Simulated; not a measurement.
# Ge6Mn6Sc, PBE: a self-consistent calculation at fixed positions

Program: an electronic-structure code (development build), plane waves with its own PAW datasets. The cell is strained, with displaced atoms. It was generated, and needn't be a real material.

## Input

Lengths are in Å, energies in eV and positions fractional. Keys for the starting density, mixing and convergence are left out.

```yaml
crystal:
  lattice:
    - [5.276637, 0.025934, 0.087051]
    - [-2.615859, 4.523519, -0.035113]
    - [0.136219, 0.0152, 8.063668]
  atoms:
    - { symbol: Ge, position: [0.97576, 0.971309, 0.159271] }
    - { symbol: Ge, position: [0.983438, 0.006546, 0.836824] }
    - { symbol: Mn, position: [0.541033, 0.022053, 0.24006] }
    - { symbol: Mn, position: [0.551654, 0.533091, 0.253872] }
    - { symbol: Mn, position: [0.982742, 0.44202, 0.224491] }
    - { symbol: Mn, position: [0.095316, 0.609205, 0.76021] }
    - { symbol: Mn, position: [0.554869, 0.506809, 0.74824] }
    - { symbol: Mn, position: [0.505069, 0.043337, 0.751097] }
    - { symbol: Sc, position: [0.99046, 0.97191, 0.506494] }
    - { symbol: Ge, position: [0.279056, 0.649303, 0.981367] }
    - { symbol: Ge, position: [0.635768, 0.359527, 0.009569] }
    - { symbol: Ge, position: [0.339262, 0.653479, 0.524092] }
    - { symbol: Ge, position: [0.676539, 0.353164, 0.520849] }
kpoints:
  mp_grid: { grid: [4, 4, 3], shift: [0.5, 0.0, 0.5] }
magnetization:
  spin_polarized: false
scf:
  occupations: { method: fermi_dirac }
  lower_state_search: "off"
hamiltonian:
  pseudopotentials: { kind: paw }
  xc: pbe
basis:
  ecutwfc: 420
```

## Result

- Free energy: -51297.2649 eV per cell, -3945.9435 eV per atom (its zero depends on the PAW datasets)
- Energy extrapolated to zero smearing: -51296.9608 eV per cell
- Valence electrons: 185
- k-points at the start of the run: 24
- Spin: not polarised

Electrons near each atom are the smooth valence density's integral over a sphere (radii in Å: Ge 1.40, Mn 1.40, Sc 1.40). The spheres may overlap, only waves up to 11 Å⁻¹ are summed, and the values aren't ionic charges.

| Atom | Electrons |
|---|---|
| Ge 1 | 13.14 |
| Ge 2 | 13.03 |
| Mn 3 | 14.71 |
| Mn 4 | 14.83 |
| Mn 5 | 14.80 |
| Mn 6 | 15.41 |
| Mn 7 | 15.13 |
| Mn 8 | 15.04 |
| Sc 9 | 9.55 |
| Ge 10 | 13.50 |
| Ge 11 | 13.33 |
| Ge 12 | 13.26 |
| Ge 13 | 13.36 |

Long-wave Fourier components of the smooth valence density, as its integral over the cell times exp(-iG·r), in electrons:

| h k l | d, Å | Re | Im |
|---|---|---|---|
| 0 0 1 | 8.060 | 7.74 | 5.21 |
| 1 0 0 | 4.579 | -15.5 | 7.61 |
| 1 -1 0 | 4.540 | -13.2 | -7.01 |
| 0 1 0 | 4.536 | -18.6 | 5.30 |
| 1 0 1 | 4.035 | 20.6 | -5.30 |
| 0 0 2 | 4.030 | -30.6 | -9.20 |
| 1 -1 1 | 4.002 | 7.09 | -3.45 |
| 0 1 1 | 3.959 | -5.90 | -1.21 |
| 0 1 -1 | 3.947 | 10.4 | -0.51 |
| 1 0 -1 | 3.930 | -5.30 | 0.87 |
| 1 -1 -1 | 3.911 | -7.13 | 1.48 |
| 1 0 2 | 3.072 | 7.46 | -6.26 |
| 1 -1 2 | 3.055 | -0.80 | 3.69 |
| 0 1 2 | 3.018 | -9.81 | 2.12 |

This state isn't known to be the ground state.
